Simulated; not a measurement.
# O8Ag2La2Ti2, r2SCAN: a self-consistent calculation at fixed positions

Program: an electronic-structure code (development build), plane waves with its own PAW datasets. The cell is a slab in vacuum. It was generated, and needn't be a real material.

## Input

Lengths are in Å, energies in eV and positions fractional. Keys for the starting density, mixing and convergence are left out.

```yaml
crystal:
  lattice:
    - [8.440819, 0.0, 0.0]
    - [0.39556, 13.457269, 0.0]
    - [0.0, 0.0, 18.05175054]
  atoms:
    - { symbol: O, position: [0.095368, 0.243759, 0.47086846] }
    - { symbol: O, position: [0.798026, 0.240688, 0.52436033] }
    - { symbol: O, position: [0.791462, 0.759408, 0.52373831] }
    - { symbol: O, position: [0.10306, 0.760623, 0.47967346] }
    - { symbol: Ag, position: [0.602796, 0.57628, 0.47977772] }
    - { symbol: Ag, position: [0.310584, 0.422998, 0.52381445] }
    - { symbol: La, position: [0.603143, 0.894973, 0.47869005] }
    - { symbol: La, position: [0.296569, 0.110635, 0.52276075] }
    - { symbol: Ti, position: [0.586303, 0.279399, 0.47710922] }
    - { symbol: Ti, position: [0.298655, 0.726602, 0.52892478] }
    - { symbol: O, position: [0.590829, 0.078969, 0.4743716] }
    - { symbol: O, position: [0.299857, 0.920354, 0.52913154] }
    - { symbol: O, position: [0.589334, 0.408478, 0.48247727] }
    - { symbol: O, position: [0.306975, 0.591724, 0.52664519] }
kpoints:
  mp_grid: { grid: [2, 2, 1], shift: [0.0, 0.5, 0.0] }
magnetization:
  spin_polarized: false
scf:
  occupations: { method: fermi_dirac, width: 0.0941 }
  lower_state_search: "off"
hamiltonian:
  pseudopotentials: { kind: paw }
  xc: r2scan
efield:
  axis: 3
  dipole_correction: true
basis:
  ecutwfc: 500
```

## Result

- Free energy: -37281.7646 eV per cell, -2662.9832 eV per atom (its zero depends on the PAW datasets)
- Energy extrapolated to zero smearing: -37281.6720 eV per cell
- Valence electrons: 132
- k-points at the start of the run: 2
- Spin: not polarised

Electrons near each atom are the smooth valence density's integral over a sphere (radii in Å: O 0.95, Ag 1.40, La 1.40, Ti 1.40). The spheres may overlap, only waves up to 11 Å⁻¹ are summed, and the values aren't ionic charges.

| Atom | Electrons |
|---|---|
| O 1 | 5.31 |
| O 2 | 5.37 |
| O 3 | 5.34 |
| O 4 | 5.42 |
| Ag 5 | 17.76 |
| Ag 6 | 17.79 |
| La 7 | 8.07 |
| La 8 | 8.04 |
| Ti 9 | 11.20 |
| Ti 10 | 11.12 |
| O 11 | 5.49 |
| O 12 | 5.47 |
| O 13 | 5.65 |
| O 14 | 5.60 |

Long-wave Fourier components of the smooth valence density, as its integral over the cell times exp(-iG·r), in electrons:

| h k l | d, Å | Re | Im |
|---|---|---|---|
| 0 0 1 | 18.052 | -129 | 1.38 |
| 0 1 0 | 13.457 | -19.2 | -0.28 |
| 0 1 1 | 10.789 | 17.1 | -0.21 |
| 0 1 -1 | 10.789 | 20.8 | 0.77 |
| 0 0 2 | 9.026 | 119 | -2.57 |
| 1 0 0 | 8.437 | -43.7 | -13.9 |
| 1 0 1 | 7.644 | 50.5 | 15.0 |
| 1 0 -1 | 7.644 | 34.7 | 11.8 |
| 0 1 2 | 7.496 | -14.8 | 0.65 |
| 0 1 -2 | 7.496 | -22.0 | -1.19 |
| 1 1 0 | 7.245 | 16.8 | 5.80 |
| 1 -1 0 | 7.056 | 9.90 | 1.05 |
| 0 2 0 | 6.729 | -8.59 | 1.05 |
| 1 1 1 | 6.724 | -18.2 | -5.05 |

This state isn't known to be the ground state.
